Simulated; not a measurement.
# EuCl3, r2SCAN: a self-consistent calculation at fixed positions

Program: an electronic-structure code (development build), plane waves with its own PAW datasets. The system is an isolated atom, molecule or cluster in a periodic box.

## Input

Lengths are in Å, energies in eV and positions fractional. Keys for the starting density, mixing and convergence are left out.

```yaml
crystal:
  lattice:
    - [14.563466, 0.0, 0.0]
    - [0.0, 14.563466, 0.0]
    - [0.0, 0.0, 14.563466]
  atoms:
    - { symbol: Eu, position: [0.5, 0.5, 0.5] }
    - { symbol: Cl, position: [0.684897573, 0.5, 0.575959032] }
    - { symbol: Cl, position: [0.407551214, 0.660125995, 0.575959032] }
    - { symbol: Cl, position: [0.407551214, 0.339874005, 0.575959032] }
kpoints:
  mp_grid: { grid: [1, 1, 1], shift: [0.0, 0.0, 0.0] }
magnetization:
  spin_polarized: false
scf:
  occupations: { method: fermi_dirac }
hamiltonian:
  pseudopotentials: { kind: paw }
  xc: r2scan
basis:
  ecutwfc: 500
```

## Result

- Free energy: -12028.5447 eV per cell, -3007.1362 eV per atom (its zero depends on the PAW datasets)
- Energy extrapolated to zero smearing: -12028.4628 eV per cell
- Valence electrons: 38
- k-points at the start of the run: 1 (the crystal's symmetry wasn't imposed)
- Spin: not polarised

Electrons near each atom are the smooth valence density's integral over a sphere (radii in Å: Eu 1.40, Cl 1.28). The spheres may overlap, only waves up to 11 Å⁻¹ are summed, and the values aren't ionic charges.

| Atom | Electrons |
|---|---|
| Eu 1 | 14.43 |
| Cl 2 | 6.10 |
| Cl 3 | 6.10 |
| Cl 4 | 6.10 |

Long-wave Fourier components of the smooth valence density, as its integral over the cell times exp(-iG·r), in electrons:

| h k l | d, Å | Re | Im |
|---|---|---|---|
| 0 0 1 | 14.563 | -34.5 | 9.95 |
| 0 1 0 | 14.563 | -30.2 | 0.00 |
| 1 0 0 | 14.563 | -30.2 | -1.27 |
| 0 1 1 | 10.298 | 27.8 | -6.70 |
| 0 1 -1 | 10.298 | 27.8 | 6.70 |
| 1 0 1 | 10.298 | 28.4 | -5.60 |
| 1 0 -1 | 10.298 | 27.3 | 7.80 |
| 1 1 0 | 10.298 | 24.0 | -2.26 |
| 1 -1 0 | 10.298 | 24.0 | -2.26 |
| 1 1 1 | 8.408 | -21.4 | 6.07 |
| 1 1 -1 | 8.408 | -23.4 | -2.16 |
| 1 -1 1 | 8.408 | -21.4 | 6.07 |
| 1 -1 -1 | 8.408 | -23.4 | -2.16 |
| 0 0 2 | 7.282 | 25.8 | -16.0 |

This state isn't known to be the ground state.
